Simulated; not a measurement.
# Br16Cl, PBE: a self-consistent calculation at fixed positions

Program: an electronic-structure code (development build), plane waves with its own PAW datasets. The cell is a crystal's, with a point defect. It was generated, and needn't be a real material.

## Input

Lengths are in Å, energies in eV and positions fractional. Keys for the starting density, mixing and convergence are left out.

```yaml
crystal:
  lattice:
    - [-6.827895, -0.120486, 4.573514]
    - [-0.028401, -8.847414, 0.192232]
    - [6.882141, -0.077037, 4.654278]
  atoms:
    - { symbol: Br, position: [0.050996, 0.890166, 0.072309] }
    - { symbol: Br, position: [0.556919, 0.888784, 0.063525] }
    - { symbol: Br, position: [0.552277, 0.895247, 0.572443] }
    - { symbol: Br, position: [0.047187, 0.892696, 0.555185] }
    - { symbol: Br, position: [0.330176, 0.588731, 0.313156] }
    - { symbol: Br, position: [0.824433, 0.604575, 0.314483] }
    - { symbol: Br, position: [0.80227, 0.613043, 0.803998] }
    - { symbol: Br, position: [0.331616, 0.604896, 0.820399] }
    - { symbol: Br, position: [0.428354, 0.10388, 0.434155] }
    - { symbol: Br, position: [0.938264, 0.096067, 0.444412] }
    - { symbol: Br, position: [0.926005, 0.106276, 0.947692] }
    - { symbol: Br, position: [0.415998, 0.090431, 0.942643] }
    - { symbol: Br, position: [0.190052, 0.390796, 0.169984] }
    - { symbol: Br, position: [0.675998, 0.395353, 0.179778] }
    - { symbol: Br, position: [0.690753, 0.388477, 0.705254] }
    - { symbol: Br, position: [0.188463, 0.392201, 0.694101] }
    - { symbol: Cl, position: [0.183962, 0.623716, 0.009256] }
kpoints:
  mp_grid: { grid: [3, 2, 3], shift: [0.5, 0.5, 0.0] }
magnetization:
  spin_polarized: false
scf:
  occupations: { method: fermi_dirac }
  lower_state_search: "off"
hamiltonian:
  pseudopotentials: { kind: paw }
  xc: pbe
basis:
  ecutwfc: 420
```

## Result

- Free energy: -45602.8511 eV per cell, -2682.5207 eV per atom (its zero depends on the PAW datasets)
- Energy extrapolated to zero smearing: -45602.7652 eV per cell
- Valence electrons: 119
- k-points at the start of the run: 9
- Spin: not polarised

Electrons near each atom are the smooth valence density's integral over a sphere (radii in Å: Br 1.40, Cl 1.28). The spheres may overlap, only waves up to 11 Å⁻¹ are summed, and the values aren't ionic charges.

| Atom | Electrons |
|---|---|
| Br 1 | 6.17 |
| Br 2 | 6.22 |
| Br 3 | 6.16 |
| Br 4 | 6.35 |
| Br 5 | 6.18 |
| Br 6 | 6.00 |
| Br 7 | 6.06 |
| Br 8 | 6.10 |
| Br 9 | 6.16 |
| Br 10 | 6.35 |
| Br 11 | 6.14 |
| Br 12 | 6.22 |
| Br 13 | 6.17 |
| Br 14 | 6.01 |
| Br 15 | 6.05 |
| Br 16 | 6.03 |
| Cl 17 | 6.39 |

Long-wave Fourier components of the smooth valence density, as its integral over the cell times exp(-iG·r), in electrons:

| h k l | d, Å | Re | Im |
|---|---|---|---|
| 0 1 0 | 8.841 | -4.19 | 4.90 |
| 0 0 1 | 7.694 | 7.90 | -0.35 |
| 1 0 0 | 7.609 | 1.39 | -5.56 |
| 1 0 -1 | 6.854 | 2.73 | -4.93 |
| 0 1 1 | 5.899 | -5.01 | 3.37 |
| 1 1 0 | 5.883 | 2.06 | 4.79 |
| 0 1 -1 | 5.713 | -5.22 | 3.54 |
| 1 -1 0 | 5.658 | -2.31 | 2.29 |
| 1 1 -1 | 5.435 | 0.45 | 4.95 |
| 1 -1 -1 | 5.399 | -4.55 | 3.68 |
| 1 0 1 | 4.610 | 0.09 | -5.66 |
| 0 2 0 | 4.421 | 18.7 | -3.90 |
| 1 1 1 | 4.162 | 3.72 | 3.12 |
| 1 0 -2 | 4.114 | 4.00 | -4.61 |

This state isn't known to be the ground state.
